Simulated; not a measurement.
# La2Cd6Yb2, r2SCAN +U: a self-consistent calculation at fixed positions

Program: an electronic-structure code (development build), plane waves with its own PAW datasets. The cell is a known structure type with other elements put in, then strained and with its atoms displaced. It was generated, and needn't be a real material.

## Input

Lengths are in Å, energies in eV and positions fractional. Keys for the starting density, mixing and convergence are left out.

```yaml
crystal:
  lattice:
    - [3.952763, 0.077413, 0.101821]
    - [1.851597, -6.5087, -0.020184]
    - [-0.248987, -0.107853, -10.318621]
  atoms:
    - { symbol: La, position: [0.737803, 0.493811, 0.744347] }
    - { symbol: La, position: [0.253239, 0.499741, 0.245091] }
    - { symbol: Cd, position: [0.085841, 0.83272, 0.754597] }
    - { symbol: Cd, position: [0.918301, 0.173546, 0.253655] }
    - { symbol: Yb, position: [0.001512, 0.009563, 0.003562] }
    - { symbol: Yb, position: [0.008321, 0.991712, 0.501069] }
    - { symbol: Cd, position: [0.346418, 0.284972, 0.945356] }
    - { symbol: Cd, position: [0.632754, 0.722365, 0.437058] }
    - { symbol: Cd, position: [0.656385, 0.715012, 0.06063] }
    - { symbol: Cd, position: [0.352546, 0.288988, 0.557424] }
kpoints:
  mp_grid: { grid: [5, 3, 2], shift: [0.5, 0.0, 0.0] }
magnetization:
  spin_polarized: false
scf:
  occupations: { method: gaussian, width: 0.0138 }
hamiltonian:
  pseudopotentials: { kind: paw }
  xc: r2scan
  hubbard:
    projectors: all-electron-ortho-atomic
    sites: [{ species: Yb, l: f, u_eff: 5.7 }]
basis:
  ecutwfc: 500
```

## Result

- Free energy: -89746.0617 eV per cell, -8974.6062 eV per atom (its zero depends on the PAW datasets)
- Energy extrapolated to zero smearing: -89746.0611 eV per cell
- Valence electrons: 190
- k-points at the start of the run: 16
- Spin: not polarised

Electrons near each atom are the smooth valence density's integral over a sphere (radii in Å: La 1.40, Cd 1.40, Yb 1.40). The spheres may overlap, only waves up to 11 Å⁻¹ are summed, and the values aren't ionic charges.

| Atom | Electrons |
|---|---|
| La 1 | 8.26 |
| La 2 | 8.29 |
| Cd 3 | 18.90 |
| Cd 4 | 18.94 |
| Yb 5 | 22.33 |
| Yb 6 | 22.32 |
| Cd 7 | 18.92 |
| Cd 8 | 18.91 |
| Cd 9 | 18.90 |
| Cd 10 | 18.89 |

Eigenvalues of the Hubbard occupation matrices (for one spin):

- Yb 5 4f: 0.99 0.99 1.00 1.00 1.00 1.00 1.00
- Yb 6 4f: 0.99 0.99 1.00 1.00 1.00 1.00 1.00

Long-wave Fourier components of the smooth valence density, as its integral over the cell times exp(-iG·r), in electrons:

| h k l | d, Å | Re | Im |
|---|---|---|---|
| 0 0 1 | 10.307 | 0.28 | -1.67 |
| 0 1 0 | 6.543 | 28.3 | -0.60 |
| 0 1 1 | 5.574 | -6.06 | -1.72 |
| 0 1 -1 | 5.475 | 5.45 | -1.90 |
| 0 0 2 | 5.154 | 42.8 | -0.53 |
| 0 1 2 | 4.088 | 24.0 | 0.35 |
| 0 1 -2 | 4.010 | 25.6 | -2.20 |
| 1 0 0 | 3.819 | 26.3 | -2.28 |
| 1 1 0 | 3.740 | 23.6 | -2.12 |
| 1 0 -1 | 3.645 | -20.1 | 0.84 |
| 1 1 -1 | 3.563 | 19.9 | -1.52 |
| 1 0 1 | 3.520 | 24.1 | 1.13 |
| 1 1 1 | 3.470 | -23.4 | 1.14 |
| 0 0 3 | 3.436 | 1.03 | -2.22 |

This state isn't known to be the ground state.
